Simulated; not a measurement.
# Bi2Li2F8, r2SCAN: a self-consistent calculation at fixed positions

Program: an electronic-structure code (development build), plane waves with its own PAW datasets. The cell is strained, with displaced atoms. It was generated, and needn't be a real material.

## Input

Lengths are in Å, energies in eV and positions fractional. Keys for the starting density, mixing and convergence are left out.

```yaml
crystal:
  lattice:
    - [-0.002827, 5.320466, -0.020185]
    - [5.335778, -0.002827, 0.050831]
    - [2.612207, 2.68037, -5.697702]
  atoms:
    - { symbol: Bi, position: [0.983716, 0.987824, 0.002338] }
    - { symbol: Bi, position: [0.755665, 0.236185, 0.512188] }
    - { symbol: Li, position: [0.472882, 0.502799, 0.994871] }
    - { symbol: Li, position: [0.231084, 0.759478, 0.482489] }
    - { symbol: F, position: [0.33641, 0.40712, 0.634765] }
    - { symbol: F, position: [0.107265, 0.248184, 0.202881] }
    - { symbol: F, position: [0.023694, 0.966212, 0.637365] }
    - { symbol: F, position: [0.690733, 0.552127, 0.182695] }
    - { symbol: F, position: [0.454869, 0.852588, 0.816911] }
    - { symbol: F, position: [0.584763, 0.96818, 0.363038] }
    - { symbol: F, position: [0.722958, 0.33716, 0.821181] }
    - { symbol: F, position: [0.066398, 0.675197, 0.34728] }
kpoints:
  mp_grid: { grid: [4, 4, 3], shift: [0.0, 0.0, 0.0] }
magnetization:
  spin_polarized: false
scf:
  occupations: { method: tetrahedron }
  lower_state_search: "off"
hamiltonian:
  pseudopotentials: { kind: paw }
  xc: r2scan
basis:
  ecutwfc: 500
```

## Result

- Free energy: -31719.5622 eV per cell, -2643.2969 eV per atom (its zero depends on the PAW datasets)
- Valence electrons: 92
- k-points at the start of the run: 26
- Spin: not polarised

Electrons near each atom are the smooth valence density's integral over a sphere (radii in Å: Bi 1.40, Li 1.40, F 0.96). The spheres may overlap, only waves up to 11 Å⁻¹ are summed, and the values aren't ionic charges.

| Atom | Electrons |
|---|---|
| Bi 1 | 12.26 |
| Bi 2 | 12.57 |
| Li 3 | 3.52 |
| Li 4 | 4.44 |
| F 5 | 6.71 |
| F 6 | 6.75 |
| F 7 | 6.75 |
| F 8 | 6.71 |
| F 9 | 6.73 |
| F 10 | 6.72 |
| F 11 | 6.73 |
| F 12 | 6.74 |

Long-wave Fourier components of the smooth valence density, as the integral over the cell of the density times exp(-iG·r), in electrons:

| h k l | d, Å | Re | Im |
|---|---|---|---|
| 0 0 1 | 5.712 | -6.77 | -0.27 |
| 0 1 0 | 4.870 | 8.48 | -7.73 |
| 1 0 1 | 4.837 | 5.52 | -8.84 |
| 1 0 0 | 4.809 | 8.00 | 10.1 |
| 0 1 1 | 4.799 | 6.63 | 9.68 |
| 1 -1 0 | 3.769 | 0.25 | 1.79 |
| 1 1 1 | 3.765 | -0.71 | 1.03 |
| 1 -1 1 | 3.173 | 17.3 | -2.08 |
| 1 1 0 | 3.156 | 19.8 | -1.72 |
| 1 1 2 | 3.132 | 18.3 | 4.05 |
| 0 1 -1 | 3.128 | -3.06 | -0.31 |
| 1 -1 -1 | 3.119 | 17.1 | -1.02 |
| 1 0 2 | 3.108 | 1.21 | -3.85 |
| 1 0 -1 | 3.086 | 0.36 | 7.23 |

This state isn't known to be the ground state.
